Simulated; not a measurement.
# Cr2Sb4, PBE: a self-consistent calculation at fixed positions

Program: an electronic-structure code (development build), plane waves with its own PAW datasets. The cell is strained, with displaced atoms. It was generated, and needn't be a real material.

## Input

Lengths are in Å, energies in eV and positions fractional. Keys for the starting density, mixing and convergence are left out.

```yaml
crystal:
  lattice:
    - [5.934822, -0.125496, 0.183806]
    - [-0.143117, 6.762794, -0.055296]
    - [0.099763, -0.026317, 3.352798]
  atoms:
    - { symbol: Cr, position: [0.012606, 0.001028, 0.038543] }
    - { symbol: Cr, position: [0.48213, 0.522319, 0.456478] }
    - { symbol: Sb, position: [0.156087, 0.374155, 0.990062] }
    - { symbol: Sb, position: [0.796854, 0.630696, 0.955239] }
    - { symbol: Sb, position: [0.652713, 0.128967, 0.4583] }
    - { symbol: Sb, position: [0.315614, 0.868552, 0.506231] }
kpoints:
  mp_grid: { grid: [3, 3, 5], shift: [0.5, 0.0, 0.0] }
magnetization:
  spin_polarized: false
scf:
  occupations: { method: fermi_dirac }
  lower_state_search: "off"
hamiltonian:
  pseudopotentials: { kind: paw }
  xc: pbe
basis:
  ecutwfc: 420
```

## Result

- Free energy: -32691.0252 eV per cell, -5448.5042 eV per atom (its zero depends on the PAW datasets)
- Energy extrapolated to zero smearing: -32690.8621 eV per cell
- Valence electrons: 88
- k-points at the start of the run: 23
- Spin: not polarised

Electrons near each atom are the smooth valence density's integral over a sphere (radii in Å: Cr 1.40, Sb 1.40). The spheres may overlap, only waves up to 11 Å⁻¹ are summed, and the values aren't ionic charges.

| Atom | Electrons |
|---|---|
| Cr 1 | 13.31 |
| Cr 2 | 13.43 |
| Sb 3 | 13.17 |
| Sb 4 | 13.22 |
| Sb 5 | 13.16 |
| Sb 6 | 13.32 |

Long-wave Fourier components of the smooth valence density, as the integral over the cell of the density times exp(-iG·r), in electrons:

| h k l | d, Å | Re | Im |
|---|---|---|---|
| 0 1 0 | 6.758 | -0.11 | 2.14 |
| 1 0 0 | 5.923 | -1.61 | -2.03 |
| 1 -1 0 | 4.549 | 8.53 | 1.32 |
| 1 1 0 | 4.365 | 8.27 | -3.44 |
| 0 2 0 | 3.379 | 17.7 | -2.94 |
| 0 0 1 | 3.348 | -0.01 | -3.97 |
| 0 1 -1 | 3.017 | -2.92 | 1.45 |
| 1 0 1 | 2.993 | 33.8 | 4.67 |
| 1 -2 0 | 2.989 | -30.1 | -8.33 |
| 0 1 1 | 2.983 | -8.80 | -4.83 |
| 2 0 0 | 2.961 | -1.48 | -4.45 |
| 1 2 0 | 2.884 | 30.5 | 4.24 |
| 1 0 -1 | 2.842 | 32.7 | -0.29 |
| 1 -1 1 | 2.771 | 24.0 | -1.41 |

This state isn't known to be the ground state. Spin polarisation was switched off, and a magnetic state may lie much lower.
